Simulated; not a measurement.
# Au12Y12In12, a composed functional: a self-consistent calculation at fixed positions

Program: an electronic-structure code (development build), plane waves with its own PAW datasets. The cell is a slab in vacuum. It was generated, and needn't be a real material.

## Input

Lengths are in Å, energies in eV and positions fractional. Keys for the starting density, mixing and convergence are left out.

```yaml
crystal:
  lattice:
    - [7.943445, 0.0, 0.0]
    - [3.802035, 6.90091, 0.0]
    - [0.0, 0.0, 31.20703032]
  atoms:
    - { symbol: Au, position: [0.331699, 0.350154, 0.34247409] }
    - { symbol: Au, position: [0.319001, 0.356147, 0.46810217] }
    - { symbol: Au, position: [0.352813, 0.316415, 0.59428638] }
    - { symbol: Au, position: [0.347761, 0.345453, 0.72532138] }
    - { symbol: Au, position: [0.669518, 0.651823, 0.33899064] }
    - { symbol: Au, position: [0.667785, 0.675379, 0.46751874] }
    - { symbol: Au, position: [0.690624, 0.662024, 0.59178105] }
    - { symbol: Au, position: [0.683686, 0.68397, 0.7248721] }
    - { symbol: "Y", position: [0.585983, 0.408467, 0.27237452] }
    - { symbol: "Y", position: [0.590767, 0.41158, 0.40350702] }
    - { symbol: "Y", position: [0.612571, 0.40566, 0.52863356] }
    - { symbol: "Y", position: [0.613481, 0.408029, 0.65532945] }
    - { symbol: "Y", position: [0.398482, 0.988628, 0.27580727] }
    - { symbol: "Y", position: [0.404919, 0.021114, 0.40288068] }
    - { symbol: "Y", position: [0.431152, 0.998513, 0.53487273] }
    - { symbol: "Y", position: [0.41284, 0.018983, 0.66420265] }
    - { symbol: "Y", position: [0.020001, 0.583633, 0.27699052] }
    - { symbol: "Y", position: [0.008397, 0.5972, 0.40436423] }
    - { symbol: "Y", position: [0.990561, 0.592218, 0.53116542] }
    - { symbol: "Y", position: [0.018243, 0.590252, 0.66402949] }
    - { symbol: Au, position: [0.000608, 0.989902, 0.28128127] }
    - { symbol: Au, position: [0.018448, 0.999308, 0.40184953] }
    - { symbol: Au, position: [0.009525, 0.991608, 0.53174261] }
    - { symbol: Au, position: [0.02881, 0.990273, 0.66292502] }
    - { symbol: In, position: [0.243058, 0.771569, 0.34052099] }
    - { symbol: In, position: [0.25636, 0.759308, 0.46928698] }
    - { symbol: In, position: [0.253525, 0.751477, 0.59509446] }
    - { symbol: In, position: [0.258199, 0.771518, 0.72762548] }
    - { symbol: In, position: [0.771858, 0.994385, 0.3368675] }
    - { symbol: In, position: [0.761879, 0.005171, 0.47021361] }
    - { symbol: In, position: [0.755505, 0.028309, 0.59684554] }
    - { symbol: In, position: [0.783207, 0.005083, 0.72501952] }
    - { symbol: In, position: [0.017542, 0.231008, 0.34224243] }
    - { symbol: In, position: [0.004759, 0.257864, 0.46429814] }
    - { symbol: In, position: [0.018532, 0.225729, 0.59585729] }
    - { symbol: In, position: [0.02739, 0.231948, 0.72431129] }
kpoints:
  mp_grid: { grid: [3, 3, 1], shift: [0.5, 0.0, 0.0] }
magnetization:
  spin_polarized: false
scf:
  occupations: { method: fermi_dirac }
  lower_state_search: "off"
hamiltonian:
  pseudopotentials: { kind: paw }
  xc: { exchange: rpbe, correlation: lda }
efield:
  axis: 3
  dipole_correction: true
  amplitude: -0.13
basis:
  ecutwfc: 420
```

## Result

- Free energy: -273830.2210 eV per cell, -7606.3950 eV per atom (its zero depends on the PAW datasets)
- Energy extrapolated to zero smearing: -273829.8340 eV per cell
- Valence electrons: 516
- k-points at the start of the run: 5
- Spin: not polarised

Electrons near each atom are the smooth valence density's integral over a sphere (radii in Å: Au 1.40, Y 1.40, In 1.40). The spheres may overlap, only waves up to 11 Å⁻¹ are summed, and the values aren't ionic charges.

| Atom | Electrons |
|---|---|
| Au 1 | 17.92 |
| Au 2 | 17.92 |
| Au 3 | 17.92 |
| Au 4 | 17.78 |
| Au 5 | 17.87 |
| Au 6 | 17.92 |
| Au 7 | 17.91 |
| Au 8 | 17.77 |
| Y 9 | 8.69 |
| Y 10 | 8.78 |
| Y 11 | 8.79 |
| Y 12 | 8.76 |
| Y 13 | 8.72 |
| Y 14 | 8.78 |
| Y 15 | 8.80 |
| Y 16 | 8.78 |
| Y 17 | 8.73 |
| Y 18 | 8.79 |
| Y 19 | 8.81 |
| Y 20 | 8.75 |
| Au 21 | 18.01 |
| Au 22 | 18.09 |
| Au 23 | 18.04 |
| Au 24 | 18.08 |
| In 25 | 11.64 |
| In 26 | 11.53 |
| In 27 | 11.52 |
| In 28 | 11.43 |
| In 29 | 11.60 |
| In 30 | 11.54 |
| In 31 | 11.55 |
| In 32 | 11.43 |
| In 33 | 11.60 |
| In 34 | 11.53 |
| In 35 | 11.55 |
| In 36 | 11.45 |

Long-wave Fourier components of the smooth valence density, as its integral over the cell times exp(-iG·r), in electrons:

| h k l | d, Å | Re | Im |
|---|---|---|---|
| 0 0 1 | 31.207 | -320 | 12.3 |
| 0 0 2 | 15.604 | -12.2 | 4.97 |
| 0 0 3 | 10.402 | 105 | -18.4 |
| 0 0 4 | 7.802 | 14.9 | -7.01 |
| 1 0 0 | 6.957 | 28.4 | -7.87 |
| 0 1 0 | 6.901 | 25.9 | 1.54 |
| 1 1 0 | 6.811 | 27.5 | -0.91 |
| 1 0 1 | 6.791 | -19.2 | -5.00 |
| 1 0 -1 | 6.791 | -15.6 | 11.8 |
| 0 1 1 | 6.738 | -12.3 | -1.89 |
| 0 1 -1 | 6.738 | -16.4 | 2.96 |
| 1 1 1 | 6.654 | -16.8 | -9.81 |
| 1 1 -1 | 6.654 | -14.8 | 12.9 |
| 1 0 2 | 6.354 | 1.59 | 7.14 |

This state isn't known to be the ground state.
